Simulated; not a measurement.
# SbSe4Na3, r2SCAN: a self-consistent calculation at fixed positions

Program: an electronic-structure code (development build), plane waves with its own PAW datasets. The cell is strained, with displaced atoms. It was generated, and needn't be a real material. It carries a charge of -1 e.

## Input

Lengths are in Å, energies in eV and positions fractional. Keys for the starting density, mixing and convergence are left out.

```yaml
crystal:
  lattice:
    - [-3.703957, 3.680709, 3.683666]
    - [3.667861, -3.670067, 3.636928]
    - [3.709885, 3.675995, -3.673024]
  atoms:
    - { symbol: Sb, position: [0.980037, 0.000296, 0.997578], spin: 0.125 }
    - { symbol: Se, position: [0.363593, 0.375343, 0.359154], spin: 0.125 }
    - { symbol: Se, position: [0.615814, 0.992576, 0.007234], spin: 0.125 }
    - { symbol: Se, position: [0.001358, 0.999898, 0.611089], spin: 0.125 }
    - { symbol: Se, position: [0.017971, 0.639724, 0.01299], spin: 0.125 }
    - { symbol: Na, position: [0.993798, 0.514624, 0.486491], spin: 0.125 }
    - { symbol: Na, position: [0.520712, 0.026888, 0.522167], spin: 0.125 }
    - { symbol: Na, position: [0.48083, 0.489239, 0.988059], spin: 0.125 }
kpoints:
  mp_grid: { grid: [4, 4, 4], shift: [0.5, 0.0, 0.5] }
magnetization:
  spin_polarized: true
scf:
  occupations: { method: fermi_dirac, width: 0.0254 }
hamiltonian:
  pseudopotentials: { kind: paw }
  xc: r2scan
basis:
  ecutwfc: 500
total_charge: -1.0
```

## Result

- Free energy: -32876.0849 eV per cell, -4109.5106 eV per atom (its zero depends on the PAW datasets)
- Energy extrapolated to zero smearing: -32876.0816 eV per cell
- Valence electrons: 107
- k-points at the start of the run: 32
- Spin: collinear
- Total spin moment of the cell: about 0.7 μB

Electrons near each atom are the smooth valence density's integral over a sphere (radii in Å: Sb 1.40, Se 1.40, Na 1.40). The spheres may overlap, only waves up to 11 Å⁻¹ are summed, and the values aren't ionic charges. The spin moments are the program's own, from other spheres that don't overlap.

| Atom | Electrons | Spin moment, μB |
|---|---|---|
| Sb 1 | 13.50 | 0.09 |
| Se 2 | 15.24 | 0.05 |
| Se 3 | 15.27 | 0.07 |
| Se 4 | 15.17 | 0.10 |
| Se 5 | 15.21 | 0.07 |
| Na 6 | 8.23 | 0.00 |
| Na 7 | 8.22 | 0.00 |
| Na 8 | 8.23 | 0.00 |

Long-wave Fourier components of the smooth valence density, as the integral over the cell of the density times exp(-iG·r), in electrons:

| h k l | d, Å | Re | Im |
|---|---|---|---|
| 1 0 -1 | 5.222 | 10.5 | 0.46 |
| 0 0 1 | 5.213 | 12.7 | -2.40 |
| 1 -1 0 | 5.205 | 12.1 | 1.61 |
| 1 0 0 | 5.197 | 12.6 | -1.09 |
| 0 1 -1 | 5.181 | 11.4 | -0.45 |
| 0 1 0 | 5.171 | 13.3 | 0.41 |
| 1 -1 -1 | 3.689 | -3.97 | 2.63 |
| 1 -1 1 | 3.678 | -3.19 | 2.33 |
| 1 1 -1 | 3.660 | -4.63 | 0.50 |
| 1 0 -2 | 3.017 | -0.41 | 25.8 |
| 2 -1 -1 | 3.016 | -2.55 | -23.1 |
| 2 -1 0 | 3.009 | -1.52 | -27.4 |
| 2 0 -1 | 3.007 | -1.47 | -23.5 |
| 0 1 -2 | 3.006 | 0.82 | 31.4 |

This state isn't known to be the ground state.
